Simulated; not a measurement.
# KErTe2, a composed functional: a self-consistent calculation at fixed positions

Program: an electronic-structure code (development build), plane waves with its own PAW datasets. The cell is disordered. It was generated, and needn't be a real material.

## Input

Lengths are in Å, energies in eV and positions fractional. Keys for the starting density, mixing and convergence are left out.

```yaml
crystal:
  lattice:
    - [4.707503, -0.48137, 0.309888]
    - [-0.193297, 5.848986, 0.928581]
    - [-0.495344, -0.211, 5.483583]
  atoms:
    - { symbol: K, position: [0.047308, 0.837389, 0.331313] }
    - { symbol: Er, position: [0.515655, 0.335768, 0.519572] }
    - { symbol: Te, position: [0.112303, 0.40822, 0.983035] }
    - { symbol: Te, position: [0.549079, 0.842833, 0.874184] }
kpoints:
  mp_grid: { grid: [4, 3, 4], shift: [0.0, 0.0, 0.0] }
magnetization:
  spin_polarized: false
scf:
  occupations: { method: fermi_dirac }
  lower_state_search: "off"
hamiltonian:
  pseudopotentials: { kind: paw }
  xc: { exchange: { rpbe: 0.25, pbe: 0.75 }, correlation: pbesol }
basis:
  ecutwfc: 420
```

## Result

- Free energy: -27631.4430 eV per cell, -6907.8607 eV per atom (its zero depends on the PAW datasets)
- Energy extrapolated to zero smearing: -27631.1368 eV per cell
- Valence electrons: 63
- k-points at the start of the run: 26
- Spin: not polarised

Electrons near each atom are the smooth valence density's integral over a sphere (radii in Å: K 1.40, Er 1.40, Te 1.40). The spheres may overlap, only waves up to 11 Å⁻¹ are summed, and the values aren't ionic charges.

| Atom | Electrons |
|---|---|
| K 1 | 7.86 |
| Er 2 | 19.89 |
| Te 3 | 14.07 |
| Te 4 | 14.07 |

Long-wave Fourier components of the smooth valence density, as its integral over the cell times exp(-iG·r), in electrons:

| h k l | d, Å | Re | Im |
|---|---|---|---|
| 0 1 0 | 5.839 | -9.82 | -6.15 |
| 0 0 1 | 5.469 | 0.76 | 7.10 |
| 1 0 0 | 4.707 | -13.8 | -4.59 |
| 0 1 1 | 4.253 | 1.98 | 12.3 |
| 1 -1 0 | 3.902 | 2.35 | 0.85 |
| 0 1 -1 | 3.773 | 1.69 | 12.3 |
| 1 0 -1 | 3.577 | 17.4 | 7.90 |
| 1 0 1 | 3.558 | 10.8 | -18.6 |
| 1 1 0 | 3.465 | -5.17 | 11.2 |
| 1 -1 -1 | 3.311 | -1.16 | 35.6 |
| 1 -1 1 | 3.057 | -21.5 | 28.7 |
| 1 1 1 | 3.020 | -19.5 | -24.8 |
| 0 2 0 | 2.919 | -8.98 | 34.0 |
| 1 1 -1 | 2.843 | -29.2 | -7.66 |

This state isn't known to be the ground state.
